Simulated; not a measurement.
# Ga3Ca2Al4, PBE: a self-consistent calculation at fixed positions

Program: an electronic-structure code (development build), plane waves with its own PAW datasets. The cell is a crystal's, with a point defect. It was generated, and needn't be a real material.

## Input

Lengths are in Å, energies in eV and positions fractional. Keys for the starting density, mixing and convergence are left out.

```yaml
crystal:
  lattice:
    - [-2.292886, 2.162047, 5.586788]
    - [4.323912, 0.023099, -0.110672]
    - [0.046198, 8.538189, 0.060663]
  atoms:
    - { symbol: Ga, position: [0.777004, 0.375487, 0.306849] }
    - { symbol: Ga, position: [0.773052, 0.392331, 0.807561] }
    - { symbol: Ga, position: [0.2247, 0.602419, 0.19789] }
    - { symbol: Ca, position: [0.007669, 0.989166, 0.996821] }
    - { symbol: Ca, position: [0.012692, 0.008627, 0.495314] }
    - { symbol: Al, position: [0.509142, 0.246152, 0.625301] }
    - { symbol: Al, position: [0.502087, 0.247812, 0.131738] }
    - { symbol: Al, position: [0.506148, 0.757009, 0.872167] }
    - { symbol: Al, position: [0.498584, 0.768061, 0.383826] }
kpoints:
  mp_grid: { grid: [3, 5, 3], shift: [0.5, 0.5, 0.5] }
magnetization:
  spin_polarized: false
scf:
  occupations: { method: fermi_dirac }
  lower_state_search: "off"
hamiltonian:
  pseudopotentials: { kind: paw }
  xc: pbe
basis:
  ecutwfc: 420
```

## Result

- Free energy: -17134.8575 eV per cell, -1903.8731 eV per atom (its zero depends on the PAW datasets)
- Energy extrapolated to zero smearing: -17134.8043 eV per cell
- Valence electrons: 71
- k-points at the start of the run: 23
- Spin: not polarised

Electrons near each atom are the smooth valence density's integral over a sphere (radii in Å: Ga 1.40, Ca 1.40, Al 1.40). The spheres may overlap, only waves up to 11 Å⁻¹ are summed, and the values aren't ionic charges.

| Atom | Electrons |
|---|---|
| Ga 1 | 12.24 |
| Ga 2 | 12.10 |
| Ga 3 | 12.21 |
| Ca 4 | 8.37 |
| Ca 5 | 8.38 |
| Al 6 | 1.95 |
| Al 7 | 2.07 |
| Al 8 | 1.98 |
| Al 9 | 1.97 |

Long-wave Fourier components of the smooth valence density, as its integral over the cell times exp(-iG·r), in electrons:

| h k l | d, Å | Re | Im |
|---|---|---|---|
| 0 0 1 | 7.922 | 3.77 | -11.6 |
| 1 0 1 | 5.609 | -10.3 | -5.44 |
| 1 0 0 | 5.510 | 14.0 | 10.5 |
| 1 -1 0 | 4.094 | -10.3 | -6.95 |
| 1 0 2 | 4.000 | -9.93 | -6.34 |
| 0 0 2 | 3.961 | -10.4 | 7.97 |
| 0 1 0 | 3.953 | -10.0 | -7.49 |
| 1 0 -1 | 3.894 | 10.2 | -1.13 |
| 1 -1 1 | 3.814 | 5.60 | 8.98 |
| 0 1 1 | 3.788 | 1.91 | 9.92 |
| 1 -1 -1 | 3.483 | -9.25 | -6.18 |
| 0 1 -1 | 3.330 | -7.40 | -3.69 |
| 0 1 2 | 3.054 | 36.7 | 1.11 |
| 1 -1 2 | 3.019 | 36.4 | -1.84 |

This state isn't known to be the ground state.
